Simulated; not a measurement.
# Nb2Cu4S8K2, a composed functional: a self-consistent calculation at fixed positions

Program: an electronic-structure code (development build), plane waves with its own PAW datasets. The cell is a known structure type with other elements put in, then strained and with its atoms displaced. It was generated, and needn't be a real material.

## Input

Lengths are in Å, energies in eV and positions fractional. Keys for the starting density, mixing and convergence are left out.

```yaml
crystal:
  lattice:
    - [-7.345049, 0.072896, 0.049397]
    - [-0.036591, -0.015815, 5.298037]
    - [-0.107882, 8.96603, 2.62278]
  atoms:
    - { symbol: Nb, position: [0.753925, 0.401651, 0.21612] }
    - { symbol: Nb, position: [0.237216, 0.587241, 0.782661] }
    - { symbol: Cu, position: [0.996338, 0.466714, 0.004852] }
    - { symbol: Cu, position: [0.499561, 0.470985, 0.978582] }
    - { symbol: S, position: [0.712037, 0.70152, 0.000641] }
    - { symbol: S, position: [0.2505, 0.746442, 0.976118] }
    - { symbol: K, position: [0.740052, 0.93158, 0.65479] }
    - { symbol: K, position: [0.25977, 0.528557, 0.36662] }
    - { symbol: S, position: [0.772884, 0.471142, 0.445799] }
    - { symbol: S, position: [0.222377, 0.96461, 0.559889] }
    - { symbol: Cu, position: [0.736219, 0.923813, 0.169015] }
    - { symbol: Cu, position: [0.219239, 0.139191, 0.803683] }
    - { symbol: S, position: [0.021636, 0.135526, 0.214648] }
    - { symbol: S, position: [0.973388, 0.360102, 0.785519] }
    - { symbol: S, position: [0.478018, 0.119924, 0.240701] }
    - { symbol: S, position: [0.527819, 0.294865, 0.8102] }
kpoints:
  mp_grid: { grid: [3, 4, 2], shift: [0.0, 0.0, 0.5] }
magnetization:
  spin_polarized: false
scf:
  occupations: { method: fermi_dirac }
  lower_state_search: "off"
hamiltonian:
  pseudopotentials: { kind: paw }
  xc: { exchange: r2scan, correlation: pbe }
basis:
  ecutwfc: 500
```

## Result

- Free energy: -45993.0907 eV per cell, -2874.5682 eV per atom (its zero depends on the PAW datasets)
- Energy extrapolated to zero smearing: -45993.0905 eV per cell
- Valence electrons: 168
- k-points at the start of the run: 12
- Spin: not polarised

Electrons near each atom are the smooth valence density's integral over a sphere (radii in Å: Nb 1.40, Cu 1.40, S 1.32, K 1.40). The spheres may overlap, only waves up to 11 Å⁻¹ are summed, and the values aren't ionic charges.

| Atom | Electrons |
|---|---|
| Nb 1 | 11.63 |
| Nb 2 | 11.69 |
| Cu 3 | 18.95 |
| Cu 4 | 19.31 |
| S 5 | 5.87 |
| S 6 | 5.66 |
| K 7 | 7.84 |
| K 8 | 7.83 |
| S 9 | 5.37 |
| S 10 | 5.27 |
| Cu 11 | 18.65 |
| Cu 12 | 19.01 |
| S 13 | 5.39 |
| S 14 | 5.61 |
| S 15 | 5.33 |
| S 16 | 5.52 |

Long-wave Fourier components of the smooth valence density, as its integral over the cell times exp(-iG·r), in electrons:

| h k l | d, Å | Re | Im |
|---|---|---|---|
| 0 0 1 | 8.973 | 51.5 | 4.45 |
| 1 0 0 | 7.343 | 2.52 | 0.90 |
| 1 0 1 | 5.739 | 40.5 | 6.66 |
| 1 0 -1 | 5.628 | -42.7 | 1.58 |
| 0 1 0 | 5.089 | -23.9 | -13.9 |
| 0 1 1 | 5.072 | -19.3 | -6.33 |
| 0 0 2 | 4.486 | -9.36 | 3.34 |
| 1 1 1 | 4.211 | 1.73 | -2.28 |
| 1 1 0 | 4.198 | -10.5 | 2.17 |
| 1 -1 0 | 4.168 | 7.97 | 9.79 |
| 1 -1 -1 | 4.137 | -1.56 | -6.10 |
| 0 1 -1 | 3.978 | -32.1 | -3.16 |
| 0 1 2 | 3.954 | -24.0 | -11.8 |
| 1 0 2 | 3.863 | 35.2 | -1.29 |

This state isn't known to be the ground state.
